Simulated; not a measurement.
# Ni4As8, r2SCAN: a self-consistent calculation at fixed positions

Program: an electronic-structure code (development build), plane waves with its own PAW datasets. The cell is a known structure type with other elements put in, then strained and with its atoms displaced. It was generated, and needn't be a real material.

## Input

Lengths are in Å, energies in eV and positions fractional. Keys for the starting density, mixing and convergence are left out.

```yaml
crystal:
  lattice:
    - [5.767985, 0.00085, -0.017591]
    - [0.000852, 5.786898, 0.012662]
    - [-2.327365, 0.011465, 5.410819]
  atoms:
    - { symbol: Ni, position: [0.284082, 0.997, 0.290456] }
    - { symbol: Ni, position: [0.720559, 0.513697, 0.21099] }
    - { symbol: Ni, position: [0.701905, 0.014443, 0.709061] }
    - { symbol: Ni, position: [0.288774, 0.499154, 0.806738] }
    - { symbol: As, position: [0.344062, 0.357882, 0.161887] }
    - { symbol: As, position: [0.684196, 0.842642, 0.319919] }
    - { symbol: As, position: [0.676834, 0.634195, 0.839075] }
    - { symbol: As, position: [0.343265, 0.121737, 0.69223] }
    - { symbol: As, position: [0.153847, 0.621782, 0.384122] }
    - { symbol: As, position: [0.849617, 0.133293, 0.124829] }
    - { symbol: As, position: [0.843112, 0.364936, 0.616979] }
    - { symbol: As, position: [0.155957, 0.871821, 0.889008] }
kpoints:
  mp_grid: { grid: [4, 3, 4], shift: [0.5, 0.5, 0.5] }
magnetization:
  spin_polarized: false
scf:
  occupations: { method: cold, width: 0.0131 }
  lower_state_search: "off"
hamiltonian:
  pseudopotentials: { kind: paw }
  xc: r2scan
basis:
  ecutwfc: 500
```

## Result

- Free energy: -62298.7901 eV per cell, -5191.5658 eV per atom (its zero depends on the PAW datasets)
- Energy extrapolated to zero smearing: -62298.7902 eV per cell
- Valence electrons: 192
- k-points at the start of the run: 24
- Spin: not polarised

Electrons near each atom are the smooth valence density's integral over a sphere (radii in Å: Ni 1.38, As 1.40). The spheres may overlap, only waves up to 11 Å⁻¹ are summed, and the values aren't ionic charges.

| Atom | Electrons |
|---|---|
| Ni 1 | 18.20 |
| Ni 2 | 18.69 |
| Ni 3 | 18.33 |
| Ni 4 | 18.35 |
| As 5 | 14.47 |
| As 6 | 14.51 |
| As 7 | 14.38 |
| As 8 | 14.49 |
| As 9 | 14.15 |
| As 10 | 14.21 |
| As 11 | 14.21 |
| As 12 | 14.27 |

Long-wave Fourier components of the smooth valence density, as the integral over the cell of the density times exp(-iG·r), in electrons:

| h k l | d, Å | Re | Im |
|---|---|---|---|
| 0 1 0 | 5.787 | -0.55 | 0.56 |
| 0 0 1 | 5.404 | 4.81 | -0.96 |
| 1 0 0 | 5.292 | -11.3 | 1.61 |
| 1 0 -1 | 4.872 | -3.59 | 0.49 |
| 0 1 1 | 3.958 | -2.69 | 2.11 |
| 0 1 -1 | 3.941 | -10.6 | -2.25 |
| 1 1 0 | 3.909 | -3.74 | -1.18 |
| 1 -1 0 | 3.901 | 1.84 | -3.65 |
| 1 -1 -1 | 3.731 | 41.0 | 6.05 |
| 1 1 -1 | 3.723 | 37.9 | 0.05 |
| 1 0 1 | 3.198 | -0.22 | -5.72 |
| 1 0 -2 | 2.923 | -8.27 | -3.78 |
| 0 2 0 | 2.893 | 44.3 | -5.07 |
| 2 0 -1 | 2.870 | -3.60 | -0.47 |

This state isn't known to be the ground state. Spin polarisation was switched off, and a magnetic state may lie much lower.
